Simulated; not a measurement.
# Te4C4Dy4, r2SCAN +U: a self-consistent calculation at fixed positions

Program: an electronic-structure code (development build), plane waves with its own PAW datasets. The cell is a known structure type with other elements put in, at an estimated volume. It was generated, and needn't be a real material.

## Input

Lengths are in Å, energies in eV and positions fractional. Keys for the starting density, mixing and convergence are left out.

```yaml
crystal:
  lattice:
    - [4.17586687, 4.17586687, 0.0]
    - [0.0, 4.17586687, 7.87348573]
    - [4.17586687, 0.0, 7.87348573]
  atoms:
    - { symbol: Te, position: [0.0, 0.25, 0.75] }
    - { symbol: Te, position: [0.5, 0.75, 0.25] }
    - { symbol: Te, position: [0.0, 0.75, 0.25] }
    - { symbol: Te, position: [0.5, 0.25, 0.75] }
    - { symbol: C, position: [0.1205, 0.1295, 0.1295] }
    - { symbol: C, position: [0.6205, 0.6295, 0.6295] }
    - { symbol: C, position: [0.3795, 0.3705, 0.3705] }
    - { symbol: C, position: [0.8795, 0.8705, 0.8705] }
    - { symbol: Dy, position: [0.422, 0.828, 0.828], spin: 5.0 }
    - { symbol: Dy, position: [0.922, 0.328, 0.328], spin: 5.0 }
    - { symbol: Dy, position: [0.078, 0.672, 0.672], spin: 5.0 }
    - { symbol: Dy, position: [0.578, 0.172, 0.172], spin: 5.0 }
kpoints:
  mp_grid: { grid: [3, 3, 3], shift: [0.0, 0.0, 0.0] }
magnetization:
  spin_polarized: true
scf:
  occupations: { method: fermi_dirac, width: 0.0272 }
hamiltonian:
  pseudopotentials: { kind: paw }
  xc: r2scan
  hubbard:
    projectors: all-electron-ortho-atomic
    sites: [{ species: Dy, l: f, u: 5.4, j: 0.73 }]
basis:
  ecutwfc: 500
```

## Result

- Free energy: -71446.2355 eV per cell, -5953.8530 eV per atom (its zero depends on the PAW datasets)
- Energy extrapolated to zero smearing: -71446.2273 eV per cell
- Valence electrons: 160
- k-points at the start of the run: 14 (the crystal's symmetry wasn't imposed)
- Spin: collinear
- Total spin moment of the cell: about 21.8 μB

Electrons near each atom are the smooth valence density's integral over a sphere (radii in Å: Te 1.40, C 1.06, Dy 1.40). The spheres may overlap, only waves up to 11 Å⁻¹ are summed, and the values aren't ionic charges. The spin moments are the program's own, from other spheres that don't overlap.

| Atom | Electrons | Spin moment, μB |
|---|---|---|
| Te 1 | 14.08 | 0.07 |
| Te 2 | 14.08 | 0.07 |
| Te 3 | 14.08 | 0.07 |
| Te 4 | 14.08 | 0.07 |
| C 5 | 3.22 | 0.96 |
| C 6 | 3.22 | 0.96 |
| C 7 | 3.22 | 0.96 |
| C 8 | 3.22 | 0.96 |
| Dy 9 | 17.84 | 4.16 |
| Dy 10 | 17.84 | 4.16 |
| Dy 11 | 17.84 | 4.16 |
| Dy 12 | 17.84 | 4.16 |

Long-wave Fourier components of the smooth valence density, as its integral over the cell times exp(-iG·r), in electrons:

| h k l | d, Å | Re | Im |
|---|---|---|---|
| 0 1 1 | 7.873 | 16.6 | 0.00 |
| 0 2 2 | 3.937 | 10.8 | 0.00 |
| 1 0 -1 | 3.689 | -36.6 | 0.00 |
| 1 1 2 | 3.689 | 36.6 | 0.00 |
| 1 2 1 | 3.689 | 36.6 | 0.00 |
| 1 -1 0 | 3.689 | -36.6 | 0.00 |
| 0 1 -1 | 2.953 | 22.6 | 0.00 |
| 2 1 1 | 2.953 | -22.6 | 0.00 |
| 1 2 3 | 2.865 | -44.5 | 0.00 |
| 1 3 2 | 2.865 | -44.5 | 0.00 |
| 1 -2 -1 | 2.865 | 44.5 | 0.00 |
| 1 -1 -2 | 2.865 | 44.5 | 0.00 |
| 0 0 2 | 2.765 | -62.1 | 0.00 |
| 0 2 0 | 2.765 | -62.1 | 0.00 |

This state isn't known to be the ground state. An open f shell has many self-consistent states, and a run often ends in a higher one.
